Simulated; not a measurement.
# Sr2HFeO6, RPBE: a self-consistent calculation at fixed positions

Program: an electronic-structure code (development build), plane waves with its own PAW datasets. The cell is a known structure type with other elements put in, at an estimated volume. It was generated, and needn't be a real material.

## Input

Lengths are in Å, energies in eV and positions fractional. Keys for the starting density, mixing and convergence are left out.

```yaml
crystal:
  lattice:
    - [0.0, 5.43311, 0.0]
    - [5.43311, 0.0, 0.0]
    - [2.716555, 2.716555, -3.854672]
  atoms:
    - { symbol: Sr, position: [0.75, 0.25, 0.5] }
    - { symbol: Sr, position: [0.25, 0.75, 0.5] }
    - { symbol: H, position: [0.5, 0.5, 0.0] }
    - { symbol: Fe, position: [0.0, 0.0, 0.0] }
    - { symbol: O, position: [0.235, 0.235, 0.53] }
    - { symbol: O, position: [0.765, 0.765, 0.47] }
    - { symbol: O, position: [0.248, 0.248, 0.0] }
    - { symbol: O, position: [0.248, 0.752, 0.0] }
    - { symbol: O, position: [0.752, 0.752, 0.0] }
    - { symbol: O, position: [0.752, 0.248, 0.0] }
kpoints:
  mp_grid: { grid: [4, 4, 5], shift: [0.0, 0.0, 0.5] }
magnetization:
  spin_polarized: false
scf:
  occupations: { method: fermi_dirac, width: 0.0129 }
  lower_state_search: "off"
hamiltonian:
  pseudopotentials: { kind: paw }
  xc: rpbe
basis:
  ecutwfc: 420
```

## Result

- Free energy: -15015.1317 eV per cell, -1501.5132 eV per atom (its zero depends on the PAW datasets)
- Energy extrapolated to zero smearing: -15015.1260 eV per cell
- Valence electrons: 73
- k-points at the start of the run: 27
- Spin: not polarised

Electrons near each atom are the smooth valence density's integral over a sphere (radii in Å: Sr 1.40, H 0.66, Fe 1.40, O 0.95). The spheres may overlap, only waves up to 11 Å⁻¹ are summed, and the values aren't ionic charges.

| Atom | Electrons |
|---|---|
| Sr 1 | 8.04 |
| Sr 2 | 8.04 |
| H 3 | 0.30 |
| Fe 4 | 17.33 |
| O 5 | 5.56 |
| O 6 | 5.56 |
| O 7 | 5.53 |
| O 8 | 5.53 |
| O 9 | 5.53 |
| O 10 | 5.53 |

Long-wave Fourier components of the smooth valence density, as its integral over the cell times exp(-iG·r), in electrons:

| h k l | d, Å | Re | Im |
|---|---|---|---|
| 0 1 0 | 4.441 | 13.8 | 0.00 |
| 0 1 1 | 4.441 | 13.8 | 0.00 |
| 1 0 0 | 4.441 | 13.8 | 0.00 |
| 1 0 1 | 4.441 | 13.8 | 0.00 |
| 0 0 1 | 3.855 | 11.5 | 0.00 |
| 1 1 1 | 3.842 | 11.3 | 0.00 |
| 1 -1 0 | 3.842 | 11.3 | 0.00 |
| 1 1 0 | 2.721 | 11.0 | 0.00 |
| 1 1 2 | 2.721 | 11.0 | 0.00 |
| 1 -1 1 | 2.721 | 11.0 | 0.00 |
| 1 -1 -1 | 2.721 | 11.0 | 0.00 |
| 0 2 1 | 2.717 | 10.8 | 0.00 |
| 2 0 1 | 2.717 | 10.8 | 0.00 |
| 0 1 2 | 2.323 | 7.35 | 0.00 |

This state isn't known to be the ground state.
